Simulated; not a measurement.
# Hg2Pd2S2, r2SCAN: a self-consistent calculation at fixed positions

Program: an electronic-structure code (development build), plane waves with its own PAW datasets. The cell is a known structure type with other elements put in, at an estimated volume. It was generated, and needn't be a real material.

## Input

Lengths are in Å, energies in eV and positions fractional. Keys for the starting density, mixing and convergence are left out.

```yaml
crystal:
  lattice:
    - [5.753355, 0.0, 0.0]
    - [0.0, 3.943311, 0.0]
    - [-0.186915, 0.0, 8.05068]
  atoms:
    - { symbol: Hg, position: [0.049, 0.25, 0.202] }
    - { symbol: Hg, position: [0.951, 0.75, 0.798] }
    - { symbol: Pd, position: [0.737, 0.25, 0.027] }
    - { symbol: Pd, position: [0.263, 0.75, 0.973] }
    - { symbol: S, position: [0.351, 0.25, 0.364] }
    - { symbol: S, position: [0.649, 0.75, 0.636] }
kpoints:
  mp_grid: { grid: [3, 5, 3], shift: [0.0, 0.5, 0.5] }
magnetization:
  spin_polarized: false
scf:
  occupations: { method: cold, width: 0.0186 }
  lower_state_search: "off"
hamiltonian:
  pseudopotentials: { kind: paw }
  xc: r2scan
basis:
  ecutwfc: 500
```

## Result

- Free energy: -43431.9577 eV per cell, -7238.6596 eV per atom (its zero depends on the PAW datasets)
- Energy extrapolated to zero smearing: -43431.9574 eV per cell
- Valence electrons: 88
- k-points at the start of the run: 15
- Spin: not polarised

Electrons near each atom are the smooth valence density's integral over a sphere (radii in Å: Hg 1.40, Pd 1.40, S 1.32). The spheres may overlap, only waves up to 11 Å⁻¹ are summed, and the values aren't ionic charges.

| Atom | Electrons |
|---|---|
| Hg 1 | 19.01 |
| Hg 2 | 19.01 |
| Pd 3 | 17.25 |
| Pd 4 | 17.25 |
| S 5 | 5.24 |
| S 6 | 5.24 |

Long-wave Fourier components of the smooth valence density, as its integral over the cell times exp(-iG·r), in electrons:

| h k l | d, Å | Re | Im |
|---|---|---|---|
| 0 0 1 | 8.051 | 37.0 | 0.00 |
| 1 0 0 | 5.752 | 24.7 | 0.00 |
| 1 0 -1 | 4.732 | 19.9 | 0.00 |
| 1 0 1 | 4.630 | 0.69 | 0.00 |
| 0 0 2 | 4.025 | 0.41 | 0.00 |
| 0 1 1 | 3.541 | -36.2 | 0.00 |
| 0 1 -1 | 3.541 | 36.2 | 0.00 |
| 1 0 -2 | 3.334 | -30.9 | 0.00 |
| 1 0 2 | 3.263 | -13.5 | 0.00 |
| 1 1 0 | 3.252 | 12.0 | 0.00 |
| 1 -1 0 | 3.252 | -12.0 | 0.00 |
| 1 1 -1 | 3.029 | 43.9 | 0.00 |
| 1 -1 -1 | 3.029 | -43.9 | 0.00 |
| 1 1 1 | 3.002 | 3.28 | 0.00 |

This state isn't known to be the ground state.
